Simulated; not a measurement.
# Hg8SrNa3, a composed functional: a self-consistent calculation at fixed positions

Program: an electronic-structure code (development build), plane waves with its own PAW datasets. The cell is a crystal's, with a point defect. It was generated, and needn't be a real material.

## Input

Lengths are in Å, energies in eV and positions fractional. Keys for the starting density, mixing and convergence are left out.

```yaml
crystal:
  lattice:
    - [2.824956, 4.686253, -6.789827]
    - [-2.646672, 4.541237, -0.028368]
    - [2.423768, 4.37046, 6.420811]
  atoms:
    - { symbol: Hg, position: [0.043834, 0.30815, 0.297504] }
    - { symbol: Hg, position: [0.54021, 0.332835, 0.776441] }
    - { symbol: Hg, position: [0.293617, 0.319209, 0.067399] }
    - { symbol: Hg, position: [0.791915, 0.329342, 0.542982] }
    - { symbol: Hg, position: [0.224552, 0.648418, 0.473578] }
    - { symbol: Hg, position: [0.713177, 0.653298, 0.955086] }
    - { symbol: Hg, position: [0.449354, 0.672887, 0.209222] }
    - { symbol: Hg, position: [0.962858, 0.664107, 0.699789] }
    - { symbol: Sr, position: [0.992711, 0.005438, 0.997422] }
    - { symbol: Na, position: [0.500326, 9.5e-05, 0.494789] }
    - { symbol: Na, position: [0.248052, 0.006301, 0.739189] }
    - { symbol: Na, position: [0.755961, 0.983163, 0.264799] }
kpoints:
  mp_grid: { grid: [3, 4, 3], shift: [0.5, 0.5, 0.5] }
magnetization:
  spin_polarized: false
scf:
  occupations: { method: fermi_dirac }
  lower_state_search: "off"
hamiltonian:
  pseudopotentials: { kind: paw }
  xc: { exchange: { rpw86: 0.42, b88: 0.58 }, correlation: pbe }
basis:
  ecutwfc: 420
```

## Result

- Free energy: -119020.5790 eV per cell, -9918.3816 eV per atom (its zero depends on the PAW datasets)
- Energy extrapolated to zero smearing: -119020.4988 eV per cell
- Valence electrons: 197
- k-points at the start of the run: 18
- Spin: not polarised

Electrons near each atom are the smooth valence density's integral over a sphere (radii in Å: Hg 1.40, Sr 1.40, Na 1.40). The spheres may overlap, only waves up to 11 Å⁻¹ are summed, and the values aren't ionic charges.

| Atom | Electrons |
|---|---|
| Hg 1 | 18.57 |
| Hg 2 | 18.56 |
| Hg 3 | 18.56 |
| Hg 4 | 18.56 |
| Hg 5 | 18.57 |
| Hg 6 | 18.55 |
| Hg 7 | 18.55 |
| Hg 8 | 18.56 |
| Sr 9 | 8.02 |
| Na 10 | 8.24 |
| Na 11 | 8.24 |
| Na 12 | 8.24 |

Long-wave Fourier components of the smooth valence density, as its integral over the cell times exp(-iG·r), in electrons:

| h k l | d, Å | Re | Im |
|---|---|---|---|
| 1 0 0 | 7.754 | -0.61 | -1.71 |
| 0 0 1 | 7.224 | -6.11 | -0.43 |
| 1 0 -1 | 6.591 | 4.49 | 0.15 |
| 1 1 0 | 4.901 | 0.43 | -2.10 |
| 0 1 1 | 4.863 | -1.71 | -1.97 |
| 0 1 0 | 4.566 | -33.5 | -3.30 |
| 1 0 1 | 4.538 | -34.7 | 2.37 |
| 1 1 1 | 4.531 | -36.2 | -1.11 |
| 2 0 -1 | 4.078 | -5.74 | -2.17 |
| 2 0 0 | 3.877 | -3.40 | 5.35 |
| 1 0 -2 | 3.842 | 8.48 | 1.17 |
| 2 1 0 | 3.820 | -1.55 | -1.87 |
| 1 -1 -1 | 3.804 | -5.22 | 0.85 |
| 1 1 -1 | 3.705 | -1.09 | -5.25 |

This state isn't known to be the ground state.
